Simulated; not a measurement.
# RbZn4As3, r2SCAN: a self-consistent calculation at fixed positions

Program: an electronic-structure code (development build), plane waves with its own PAW datasets. The cell matches entry 4326074 of the Crystallography Open Database, at 1.008 times its volume per atom.

## Input

Lengths are in Å, energies in eV and positions fractional. Keys for the starting density, mixing and convergence are left out.

```yaml
crystal:
  lattice:
    - [4.18187327, 0.0, 0.0]
    - [0.0, 4.18187327, 0.0]
    - [0.0, 0.0, 10.38099863]
  atoms:
    - { symbol: Rb, position: [0.0, 0.0, 0.5] }
    - { symbol: Zn, position: [0.0, 0.5, 0.15912] }
    - { symbol: Zn, position: [0.5, 0.0, 0.15912] }
    - { symbol: Zn, position: [0.0, 0.5, 0.84088] }
    - { symbol: Zn, position: [0.5, 0.0, 0.84088] }
    - { symbol: As, position: [0.5, 0.5, 0.29233] }
    - { symbol: As, position: [0.5, 0.5, 0.70767] }
    - { symbol: As, position: [0.0, 0.0, 0.0] }
kpoints:
  mp_grid: { grid: [4, 4, 2], shift: [0.0, 0.0, 0.5] }
magnetization:
  spin_polarized: false
scf:
  occupations: { method: cold, width: 0.0338 }
  lower_state_search: "off"
hamiltonian:
  pseudopotentials: { kind: paw }
  xc: r2scan
basis:
  ecutwfc: 500
```

## Result

- Free energy: -31177.3688 eV per cell, -3897.1711 eV per atom (its zero depends on the PAW datasets)
- Energy extrapolated to zero smearing: -31177.3688 eV per cell
- Valence electrons: 102
- k-points at the start of the run: 6
- Spin: not polarised

Electrons near each atom are the smooth valence density's integral over a sphere (radii in Å: Rb 1.40, Zn 1.40, As 1.40). The spheres may overlap, only waves up to 11 Å⁻¹ are summed, and the values aren't ionic charges.

| Atom | Electrons |
|---|---|
| Rb 1 | 7.49 |
| Zn 2 | 11.27 |
| Zn 3 | 11.27 |
| Zn 4 | 11.27 |
| Zn 5 | 11.27 |
| As 6 | 14.23 |
| As 7 | 14.23 |
| As 8 | 14.29 |

Long-wave Fourier components of the smooth valence density, as its integral over the cell times exp(-iG·r), in electrons:

| h k l | d, Å | Re | Im |
|---|---|---|---|
| 0 0 1 | 10.381 | 23.5 | 0.00 |
| 0 0 2 | 5.191 | -20.2 | 0.00 |
| 0 1 0 | 4.182 | -6.46 | 0.00 |
| 1 0 0 | 4.182 | -6.46 | 0.00 |
| 0 1 1 | 3.879 | 12.4 | 0.00 |
| 0 1 -1 | 3.879 | 12.4 | 0.00 |
| 1 0 1 | 3.879 | 12.4 | 0.00 |
| 1 0 -1 | 3.879 | 12.4 | 0.00 |
| 0 0 3 | 3.460 | -13.9 | 0.00 |
| 0 1 2 | 3.256 | 33.6 | 0.00 |
| 0 1 -2 | 3.256 | 33.6 | 0.00 |
| 1 0 2 | 3.256 | 33.6 | 0.00 |
| 1 0 -2 | 3.256 | 33.6 | 0.00 |
| 1 1 0 | 2.957 | 0.75 | 0.00 |

This state isn't known to be the ground state.
